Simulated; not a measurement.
# IrClS3Cu3Au, a composed functional: a self-consistent calculation at fixed positions

Program: an electronic-structure code (development build), plane waves with its own PAW datasets. The cell is a crystal's, with a point defect. It was generated, and needn't be a real material.

## Input

Lengths are in Å, energies in eV and positions fractional. Keys for the starting density, mixing and convergence are left out.

```yaml
crystal:
  lattice:
    - [3.746487, 2.170451, 3.524667]
    - [-3.722408, 2.141041, 3.517131]
    - [-0.013431, -4.318512, 3.525202]
  atoms:
    - { symbol: Ir, position: [0.25831, 0.262432, 0.281654] }
    - { symbol: Cl, position: [0.575897, 0.526233, 0.588526] }
    - { symbol: S, position: [0.950242, 0.460205, 0.914908] }
    - { symbol: S, position: [0.98015, 0.930763, 0.518492] }
    - { symbol: S, position: [0.49382, 0.969795, 0.959095] }
    - { symbol: Cu, position: [0.79887, 0.187819, 0.732253] }
    - { symbol: Cu, position: [0.756694, 0.784165, 0.159678] }
    - { symbol: Cu, position: [0.234914, 0.782342, 0.744194] }
    - { symbol: Au, position: [0.749001, 0.282046, 0.288998] }
kpoints:
  mp_grid: { grid: [3, 4, 3], shift: [0.0, 0.5, 0.0] }
magnetization:
  spin_polarized: false
scf:
  occupations: { method: methfessel_paxton, width: 0.1395 }
  lower_state_search: "off"
hamiltonian:
  pseudopotentials: { kind: paw }
  xc: { exchange: rpw86, correlation: pbe }
basis:
  ecutwfc: 420
```

## Result

- Free energy: -49041.6917 eV per cell, -5449.0769 eV per atom (its zero depends on the PAW datasets)
- Energy extrapolated to zero smearing: -49041.6934 eV per cell
- Valence electrons: 118
- k-points at the start of the run: 18
- Spin: not polarised

Electrons near each atom are the smooth valence density's integral over a sphere (radii in Å: Ir 1.40, Cl 1.28, S 1.32, Cu 1.40, Au 1.40). The spheres may overlap, only waves up to 11 Å⁻¹ are summed, and the values aren't ionic charges.

| Atom | Electrons |
|---|---|
| Ir 1 | 15.49 |
| Cl 2 | 6.37 |
| S 3 | 5.36 |
| S 4 | 5.64 |
| S 5 | 5.44 |
| Cu 6 | 19.20 |
| Cu 7 | 18.61 |
| Cu 8 | 18.73 |
| Au 9 | 18.03 |

Long-wave Fourier components of the smooth valence density, as its integral over the cell times exp(-iG·r), in electrons:

| h k l | d, Å | Re | Im |
|---|---|---|---|
| 1 0 0 | 5.534 | 6.09 | 22.9 |
| 0 0 1 | 5.524 | -0.84 | -2.71 |
| 0 1 0 | 5.498 | 8.23 | -9.61 |
| 0 1 1 | 4.096 | -10.8 | 20.3 |
| 1 0 1 | 4.091 | 13.5 | 10.8 |
| 1 1 0 | 4.091 | 18.4 | -1.23 |
| 1 0 -1 | 3.750 | -14.8 | -0.50 |
| 1 -1 0 | 3.734 | -12.6 | 3.59 |
| 0 1 -1 | 3.724 | 15.5 | 5.64 |
| 1 1 1 | 3.522 | -17.6 | 42.3 |
| 1 -1 -1 | 3.102 | 4.40 | 39.1 |
| 1 1 -1 | 3.094 | -24.4 | -38.9 |
| 1 -1 1 | 3.086 | -4.36 | -32.9 |
| 2 0 0 | 2.767 | -51.0 | 6.83 |

This state isn't known to be the ground state.
